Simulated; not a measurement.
# Hg2Tm4, PBE +U: a self-consistent calculation at fixed positions

Program: an electronic-structure code (development build), plane waves with its own PAW datasets. The cell is a known structure type with other elements put in, at an estimated volume. It was generated, and needn't be a real material.

## Input

Lengths are in Å, energies in eV and positions fractional. Keys for the starting density, mixing and convergence are left out.

```yaml
crystal:
  lattice:
    - [0.0, 0.0, 5.62198389]
    - [3.66543448, -3.66543448, 2.81099145]
    - [3.66543448, 3.66543448, -2.81099145]
  atoms:
    - { symbol: Hg, position: [0.25, 0.0, 0.0] }
    - { symbol: Hg, position: [0.75, 0.0, 0.0] }
    - { symbol: Tm, position: [0.658, 0.5, 0.816] }
    - { symbol: Tm, position: [0.158, 0.184, 0.5] }
    - { symbol: Tm, position: [0.342, 0.5, 0.184] }
    - { symbol: Tm, position: [0.842, 0.816, 0.5] }
kpoints:
  mp_grid: { grid: [4, 4, 4], shift: [0.0, 0.0, 0.0] }
magnetization:
  spin_polarized: true
scf:
  occupations: { method: gaussian, width: 0.0221 }
hamiltonian:
  pseudopotentials: { kind: paw }
  xc: pbe
  hubbard:
    projectors: all-electron-ortho-atomic
    sites: [{ species: Tm, l: f, u_eff: 3.94 }]
basis:
  ecutwfc: 420
```

## Result

- Free energy: -79272.0189 eV per cell, -13212.0031 eV per atom (its zero depends on the PAW datasets)
- Energy extrapolated to zero smearing: -79272.0186 eV per cell
- Valence electrons: 132
- k-points at the start of the run: 36 (the crystal's symmetry wasn't imposed)
- Spin: collinear
- Total spin moment of the cell: about 4.8 μB

Electrons near each atom are the smooth valence density's integral over a sphere (radii in Å: Hg 1.40, Tm 1.40). The spheres may overlap, only waves up to 11 Å⁻¹ are summed, and the values aren't ionic charges. The spin moments are the program's own, from other spheres that don't overlap.

| Atom | Electrons | Spin moment, μB |
|---|---|---|
| Hg 1 | 18.82 | 0.02 |
| Hg 2 | 18.82 | 0.02 |
| Tm 3 | 20.97 | 1.10 |
| Tm 4 | 20.97 | 1.10 |
| Tm 5 | 20.97 | 1.10 |
| Tm 6 | 20.97 | 1.10 |

Long-wave Fourier components of the smooth valence density, as its integral over the cell times exp(-iG·r), in electrons:

| h k l | d, Å | Re | Im |
|---|---|---|---|
| 0 1 0 | 5.184 | 10.1 | 0.00 |
| 0 0 1 | 5.184 | 10.1 | 0.00 |
| 0 1 1 | 3.665 | 0.61 | 0.00 |
| 0 1 -1 | 3.665 | 0.61 | 0.00 |
| 1 -1 0 | 2.832 | 47.0 | 0.00 |
| 1 0 1 | 2.832 | -47.0 | 0.00 |
| 1 -1 -1 | 2.832 | -47.0 | 0.00 |
| 1 1 1 | 2.832 | 47.0 | 0.00 |
| 1 2 0 | 2.832 | -47.0 | 0.00 |
| 1 0 -2 | 2.832 | 47.0 | 0.00 |
| 1 1 -2 | 2.832 | -47.0 | 0.00 |
| 1 2 -1 | 2.832 | 47.0 | 0.00 |
| 2 1 -1 | 2.811 | 37.4 | 0.00 |
| 0 2 0 | 2.592 | 30.9 | 0.00 |

This state isn't known to be the ground state. An open f shell has many self-consistent states, and a run often ends in a higher one.
